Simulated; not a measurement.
# F6TiRb2K, PBE +U: a self-consistent calculation at fixed positions

Program: an electronic-structure code (development build), plane waves with its own PAW datasets. The cell is strained, with displaced atoms. It was generated, and needn't be a real material.

## Input

Lengths are in Å, energies in eV and positions fractional. Keys for the starting density, mixing and convergence are left out.

```yaml
crystal:
  lattice:
    - [-0.008737, 4.471009, 4.468614]
    - [4.462652, -8.8e-05, 4.459966]
    - [4.470499, 4.470208, -0.007935]
  atoms:
    - { symbol: F, position: [0.811511, 0.23283, 0.190217] }
    - { symbol: F, position: [0.220353, 0.782242, 0.207035] }
    - { symbol: F, position: [0.202494, 0.815551, 0.781313] }
    - { symbol: F, position: [0.810372, 0.226143, 0.752515] }
    - { symbol: F, position: [0.208764, 0.217059, 0.803254] }
    - { symbol: F, position: [0.783545, 0.748561, 0.242406] }
    - { symbol: Ti, position: [0.991432, 0.986609, 0.044054] }
    - { symbol: Rb, position: [0.219252, 0.289913, 0.242954] }
    - { symbol: Rb, position: [0.765256, 0.70794, 0.750979] }
    - { symbol: K, position: [0.480794, 0.52418, 0.516831] }
kpoints:
  mp_grid: { grid: [4, 4, 4], shift: [0.5, 0.0, 0.5] }
magnetization:
  spin_polarized: true
scf:
  occupations: { method: gaussian, width: 0.1321 }
hamiltonian:
  pseudopotentials: { kind: paw }
  xc: pbe
  hubbard:
    projectors: all-electron-ortho-atomic
    sites: [{ species: Ti, l: d, u_eff: 4.49 }]
basis:
  ecutwfc: 420
```

## Result

- Free energy: -15432.4969 eV per cell, -1543.2497 eV per atom (its zero depends on the PAW datasets)
- Energy extrapolated to zero smearing: -15432.4969 eV per cell
- Valence electrons: 81
- k-points at the start of the run: 32
- Spin: collinear
- Total spin moment of the cell: about 1.0 μB

Electrons near each atom are the smooth valence density's integral over a sphere (radii in Å: F 0.96, Ti 1.40, Rb 1.40, K 1.40). The spheres may overlap, only waves up to 11 Å⁻¹ are summed, and the values aren't ionic charges. The spin moments are the program's own, from other spheres that don't overlap.

| Atom | Electrons | Spin moment, μB |
|---|---|---|
| F 1 | 6.79 | -0.01 |
| F 2 | 6.81 | 0.02 |
| F 3 | 6.74 | 0.00 |
| F 4 | 6.71 | 0.00 |
| F 5 | 6.73 | 0.00 |
| F 6 | 6.74 | 0.01 |
| Ti 7 | 12.23 | 0.63 |
| Rb 8 | 7.45 | 0.00 |
| Rb 9 | 7.45 | 0.00 |
| K 10 | 7.93 | 0.00 |

Eigenvalues of the Hubbard occupation matrices (spin up; spin down):

- Ti 7 3d: 0.10 0.11 0.17 0.20 0.99; 0.07 0.09 0.10 0.17 0.19

Long-wave Fourier components of the smooth valence density, as the integral over the cell of the density times exp(-iG·r), in electrons:

| h k l | d, Å | Re | Im |
|---|---|---|---|
| 1 0 0 | 5.168 | 15.6 | -0.73 |
| 0 0 1 | 5.167 | 10.5 | -1.45 |
| 0 1 0 | 5.155 | 6.13 | 1.35 |
| 1 1 1 | 5.155 | 11.4 | -0.45 |
| 0 1 1 | 4.471 | 18.3 | -2.17 |
| 1 0 1 | 4.471 | 17.4 | -4.00 |
| 1 1 0 | 4.468 | 16.7 | -5.32 |
| 1 0 -1 | 3.166 | 12.7 | 0.86 |
| 1 -1 0 | 3.162 | 12.6 | 0.31 |
| 1 1 2 | 3.161 | 11.6 | -6.42 |
| 2 1 1 | 3.161 | 12.3 | -0.54 |
| 0 1 -1 | 3.160 | 10.6 | -1.54 |
| 1 2 1 | 3.155 | 11.4 | 0.05 |
| 1 -1 -1 | 2.699 | -1.95 | -0.65 |

This state isn't known to be the ground state.
